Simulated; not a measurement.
# PtCs2Cl6, PBE: a self-consistent calculation at fixed positions

Program: an electronic-structure code (development build), plane waves with its own PAW datasets. The cell is strained, with displaced atoms. It was generated, and needn't be a real material.

## Input

Lengths are in Å, energies in eV and positions fractional. Keys for the starting density, mixing and convergence are left out.

```yaml
crystal:
  lattice:
    - [-0.012303, 5.236317, 5.222874]
    - [5.04537, 0.024319, 5.186251]
    - [5.051123, 5.205448, 0.018566]
  atoms:
    - { symbol: Pt, position: [0.982186, 0.012576, 0.004032] }
    - { symbol: Cs, position: [0.248406, 0.251982, 0.253285] }
    - { symbol: Cs, position: [0.761721, 0.75011, 0.749327] }
    - { symbol: Cl, position: [0.770263, 0.226569, 0.240206] }
    - { symbol: Cl, position: [0.217282, 0.765362, 0.235608] }
    - { symbol: Cl, position: [0.246046, 0.759696, 0.773623] }
    - { symbol: Cl, position: [0.770049, 0.234511, 0.755048] }
    - { symbol: Cl, position: [0.237604, 0.220766, 0.777579] }
    - { symbol: Cl, position: [0.767594, 0.760868, 0.228912] }
kpoints:
  mp_grid: { grid: [3, 3, 3], shift: [0.0, 0.5, 0.0] }
magnetization:
  spin_polarized: false
scf:
  occupations: { method: fermi_dirac }
  lower_state_search: "off"
hamiltonian:
  pseudopotentials: { kind: paw }
  xc: pbe
basis:
  ecutwfc: 420
```

## Result

- Free energy: -30352.6910 eV per cell, -3372.5212 eV per atom (its zero depends on the PAW datasets)
- Energy extrapolated to zero smearing: -30352.6907 eV per cell
- Valence electrons: 78
- k-points at the start of the run: 14
- Spin: not polarised

Electrons near each atom are the smooth valence density's integral over a sphere (radii in Å: Pt 1.40, Cs 1.40, Cl 1.28). The spheres may overlap, only waves up to 11 Å⁻¹ are summed, and the values aren't ionic charges.

| Atom | Electrons |
|---|---|
| Pt 1 | 16.92 |
| Cs 2 | 6.69 |
| Cs 3 | 6.69 |
| Cl 4 | 6.25 |
| Cl 5 | 6.17 |
| Cl 6 | 6.17 |
| Cl 7 | 6.18 |
| Cl 8 | 6.17 |
| Cl 9 | 6.17 |

Long-wave Fourier components of the smooth valence density, as the integral over the cell of the density times exp(-iG·r), in electrons:

| h k l | d, Å | Re | Im |
|---|---|---|---|
| 1 0 0 | 5.979 | 19.9 | 1.68 |
| 1 1 1 | 5.959 | 19.1 | 0.20 |
| 0 0 1 | 5.932 | 19.1 | -0.43 |
| 0 1 0 | 5.923 | 19.2 | -1.03 |
| 1 0 1 | 5.208 | 14.2 | -0.45 |
| 1 1 0 | 5.195 | 14.2 | 0.85 |
| 0 1 1 | 5.054 | 14.0 | -0.63 |
| 2 1 1 | 3.698 | 12.3 | -1.04 |
| 0 1 -1 | 3.659 | 12.3 | -0.32 |
| 1 -1 0 | 3.630 | 12.0 | 2.00 |
| 1 0 -1 | 3.629 | 12.0 | 1.63 |
| 1 1 2 | 3.625 | 12.2 | -0.71 |
| 1 2 1 | 3.616 | 12.1 | -1.33 |
| 2 0 1 | 3.143 | 8.19 | 1.82 |

This state isn't known to be the ground state.
